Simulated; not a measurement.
# Cd4Be6K4, PBE: a self-consistent calculation at fixed positions

Program: an electronic-structure code (development build), plane waves with its own PAW datasets. The cell is a known structure type with other elements put in, then strained and with its atoms displaced. It was generated, and needn't be a real material.

## Input

Lengths are in Å, energies in eV and positions fractional. Keys for the starting density, mixing and convergence are left out.

```yaml
crystal:
  lattice:
    - [6.234739, -0.003689, 0.043796]
    - [-0.003865, 6.546676, -0.04728]
    - [-2.764708, -0.039969, 5.751635]
  atoms:
    - { symbol: Cd, position: [0.326928, 0.140849, 0.056072] }
    - { symbol: Cd, position: [0.669586, 0.616922, 0.404769] }
    - { symbol: Cd, position: [0.682149, 0.884487, 0.935015] }
    - { symbol: Cd, position: [0.296755, 0.355039, 0.555039] }
    - { symbol: Be, position: [0.41872, 0.422231, 0.260571] }
    - { symbol: Be, position: [0.630372, 0.89639, 0.25983] }
    - { symbol: Be, position: [0.655705, 0.606883, 0.74295] }
    - { symbol: Be, position: [0.444111, 0.14141, 0.797187] }
    - { symbol: K, position: [0.229853, 0.830046, 0.492689] }
    - { symbol: K, position: [0.803154, 0.364515, 0.078292] }
    - { symbol: K, position: [0.822198, 0.143671, 0.580888] }
    - { symbol: K, position: [0.178956, 0.658966, 0.967239] }
    - { symbol: Be, position: [0.972955, 0.003979, 0.984449] }
    - { symbol: Be, position: [0.985991, 0.494671, 0.503297] }
kpoints:
  mp_grid: { grid: [3, 3, 3], shift: [0.0, 0.0, 0.0] }
magnetization:
  spin_polarized: false
scf:
  occupations: { method: fermi_dirac }
  lower_state_search: "off"
hamiltonian:
  pseudopotentials: { kind: paw }
  xc: pbe
basis:
  ecutwfc: 420
```

## Result

- Free energy: -39704.9201 eV per cell, -2836.0657 eV per atom (its zero depends on the PAW datasets)
- Energy extrapolated to zero smearing: -39704.8441 eV per cell
- Valence electrons: 128
- k-points at the start of the run: 14
- Spin: not polarised

Electrons near each atom are the smooth valence density's integral over a sphere (radii in Å: Cd 1.40, Be 1.31, K 1.40). The spheres may overlap, only waves up to 11 Å⁻¹ are summed, and the values aren't ionic charges.

| Atom | Electrons |
|---|---|
| Cd 1 | 19.24 |
| Cd 2 | 19.59 |
| Cd 3 | 19.45 |
| Cd 4 | 19.26 |
| Be 5 | 2.70 |
| Be 6 | 2.27 |
| Be 7 | 2.06 |
| Be 8 | 2.68 |
| K 9 | 8.01 |
| K 10 | 8.10 |
| K 11 | 8.07 |
| K 12 | 8.05 |
| Be 13 | 2.67 |
| Be 14 | 2.61 |

Long-wave Fourier components of the smooth valence density, as its integral over the cell times exp(-iG·r), in electrons:

| h k l | d, Å | Re | Im |
|---|---|---|---|
| 0 1 0 | 6.546 | -0.65 | -2.94 |
| 0 0 1 | 5.771 | 1.64 | -1.69 |
| 1 0 0 | 5.638 | -21.1 | 0.05 |
| 1 0 -1 | 5.327 | -4.58 | -0.07 |
| 0 1 -1 | 4.360 | 27.5 | -7.23 |
| 0 1 1 | 4.298 | 30.3 | 8.55 |
| 1 -1 0 | 4.287 | 22.9 | 1.38 |
| 1 1 0 | 4.257 | -26.3 | 0.27 |
| 1 1 -1 | 4.145 | 0.16 | 5.55 |
| 1 -1 -1 | 4.119 | -0.14 | 0.01 |
| 1 0 1 | 3.376 | 1.67 | 6.85 |
| 0 2 0 | 3.273 | -8.38 | -0.52 |
| 1 0 -2 | 3.177 | 19.9 | -4.74 |
| 2 0 -1 | 3.110 | 3.03 | 1.23 |

This state isn't known to be the ground state.
